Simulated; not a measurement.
# Cs2Co2Cl6, r2SCANh: a self-consistent calculation at fixed positions

Program: an electronic-structure code (development build), plane waves with its own PAW datasets. The cell matches entry 1539115 of the Crystallography Open Database, at 1.004 times its volume per atom.

## Input

Lengths are in Å, energies in eV and positions fractional. Keys for the starting density, mixing and convergence are left out.

```yaml
crystal:
  lattice:
    - [7.211676, 0.0, 0.0]
    - [-3.605838, 6.245496, 0.0]
    - [0.0, 0.0, 6.039687]
  atoms:
    - { symbol: Cs, position: [0.3333, 0.6667, 0.75] }
    - { symbol: Cs, position: [0.6666, 0.3333, 0.25] }
    - { symbol: Co, position: [0.0, 0.0, 0.0] }
    - { symbol: Co, position: [0.0, 0.0, 0.5] }
    - { symbol: Cl, position: [0.1545, 0.8455, 0.25] }
    - { symbol: Cl, position: [0.309, 0.1545, 0.75] }
    - { symbol: Cl, position: [0.1545, 0.309, 0.25] }
    - { symbol: Cl, position: [0.8455, 0.1545, 0.75] }
    - { symbol: Cl, position: [0.691, 0.8455, 0.25] }
    - { symbol: Cl, position: [0.8455, 0.691, 0.75] }
kpoints:
  mp_grid: { grid: [2, 2, 2], shift: [0, 0, 0] }
magnetization:
  spin_polarized: false
scf:
  occupations: { method: methfessel_paxton, width: 0.107 }
hamiltonian:
  pseudopotentials: { kind: paw }
  xc: r2scanh
basis:
  ecutwfc: 500
```

## Result

The hybrid ran on the mesh above. Its free energy and density were then corrected to a 3×3×3 mesh, by adding the change that an r2SCAN run showed between the two meshes.

- Free energy: -28146.2814 eV per cell, -2814.6281 eV per atom (its zero depends on the PAW datasets)
- Valence electrons: 94
- k-points at the start of the run: 6
- Spin: not polarised

Electrons near each atom are the smooth valence density's integral over a sphere (radii in Å: Cs 1.40, Co 1.39, Cl 1.28). The spheres may overlap, only waves up to 11 Å⁻¹ are summed, and the values aren't ionic charges.

| Atom | Electrons |
|---|---|
| Cs 1 | 6.68 |
| Cs 2 | 6.68 |
| Co 3 | 16.26 |
| Co 4 | 16.26 |
| Cl 5 | 6.24 |
| Cl 6 | 6.24 |
| Cl 7 | 6.24 |
| Cl 8 | 6.24 |
| Cl 9 | 6.24 |
| Cl 10 | 6.24 |

Long-wave Fourier components of the smooth valence density, as its integral over the cell times exp(-iG·r), in electrons:

| h k l | d, Å | Re | Im |
|---|---|---|---|
| 0 1 0 | 6.245 | 33.7 | 0.00 |
| 1 0 0 | 6.245 | 33.7 | 0.00 |
| 1 -1 0 | 6.245 | 33.7 | 0.00 |
| 0 1 1 | 4.342 | -1.53 | 0.00 |
| 0 1 -1 | 4.342 | 1.53 | 0.00 |
| 1 0 1 | 4.342 | 1.53 | 0.00 |
| 1 0 -1 | 4.342 | -1.53 | 0.00 |
| 1 -1 1 | 4.342 | -1.53 | 0.00 |
| 1 -1 -1 | 4.342 | 1.53 | 0.00 |
| 1 1 0 | 3.606 | 26.7 | 0.00 |
| 1 -2 0 | 3.606 | 26.7 | 0.00 |
| 2 -1 0 | 3.606 | 26.7 | 0.01 |
| 0 2 0 | 3.123 | 11.4 | 0.00 |
| 2 0 0 | 3.123 | 11.4 | 0.00 |

This state isn't known to be the ground state.
